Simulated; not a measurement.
# Co2Cl4, PBE: a self-consistent calculation at fixed positions

Program: an electronic-structure code (development build), plane waves with its own PAW datasets. The cell is a known structure type with other elements put in, at an estimated volume. It was generated, and needn't be a real material.

## Input

Lengths are in Å, energies in eV and positions fractional. Keys for the starting density, mixing and convergence are left out.

```yaml
crystal:
  lattice:
    - [5.78786681, 0.0, 0.0]
    - [0.0, 5.78786681, 0.0]
    - [0.0, 0.0, 3.80466395]
  atoms:
    - { symbol: Co, position: [0.0, 0.0, 0.0], spin: 3.0 }
    - { symbol: Co, position: [0.5, 0.5, 0.5], spin: -3.0 }
    - { symbol: Cl, position: [0.304, 0.304, 0.0] }
    - { symbol: Cl, position: [0.696, 0.696, 0.0] }
    - { symbol: Cl, position: [0.804, 0.196, 0.5] }
    - { symbol: Cl, position: [0.196, 0.804, 0.5] }
kpoints:
  mp_grid: { grid: [3, 3, 5], shift: [0.0, 0.0, 0.5] }
magnetization:
  spin_polarized: true
scf:
  occupations: { method: fermi_dirac }
hamiltonian:
  pseudopotentials: { kind: paw }
  xc: pbe
basis:
  ecutwfc: 420
```

## Result

- Free energy: -14573.3906 eV per cell, -2428.8984 eV per atom (its zero depends on the PAW datasets)
- Energy extrapolated to zero smearing: -14573.3457 eV per cell
- Valence electrons: 62
- k-points at the start of the run: 12
- Spin: collinear
- Total spin moment of the cell: about 0.0 μB

Electrons near each atom are the smooth valence density's integral over a sphere (radii in Å: Co 1.39, Cl 1.28). The spheres may overlap, only waves up to 11 Å⁻¹ are summed, and the values aren't ionic charges. The spin moments are the program's own, from other spheres that don't overlap.

| Atom | Electrons | Spin moment, μB |
|---|---|---|
| Co 1 | 16.00 | 2.45 |
| Co 2 | 16.00 | -2.45 |
| Cl 3 | 6.22 | -0.04 |
| Cl 4 | 6.22 | -0.04 |
| Cl 5 | 6.22 | 0.04 |
| Cl 6 | 6.22 | 0.04 |

Long-wave Fourier components of the smooth valence density, as its integral over the cell times exp(-iG·r), in electrons:

| h k l | d, Å | Re | Im |
|---|---|---|---|
| 1 1 0 | 4.093 | 30.1 | 0.00 |
| 1 -1 0 | 4.093 | 30.1 | 0.00 |
| 0 1 1 | 3.179 | 20.5 | 0.00 |
| 0 1 -1 | 3.179 | 20.5 | 0.00 |
| 1 0 1 | 3.179 | 20.5 | 0.00 |
| 1 0 -1 | 3.179 | 20.5 | 0.00 |
| 0 2 0 | 2.894 | 14.2 | 0.00 |
| 2 0 0 | 2.894 | 14.2 | 0.00 |
| 1 1 1 | 2.787 | -11.1 | 0.00 |
| 1 1 -1 | 2.787 | -11.1 | 0.00 |
| 1 -1 1 | 2.787 | 11.1 | 0.00 |
| 1 -1 -1 | 2.787 | 11.1 | 0.00 |
| 1 2 0 | 2.588 | 6.51 | 0.00 |
| 1 -2 0 | 2.588 | -6.51 | 0.00 |

This state isn't known to be the ground state.
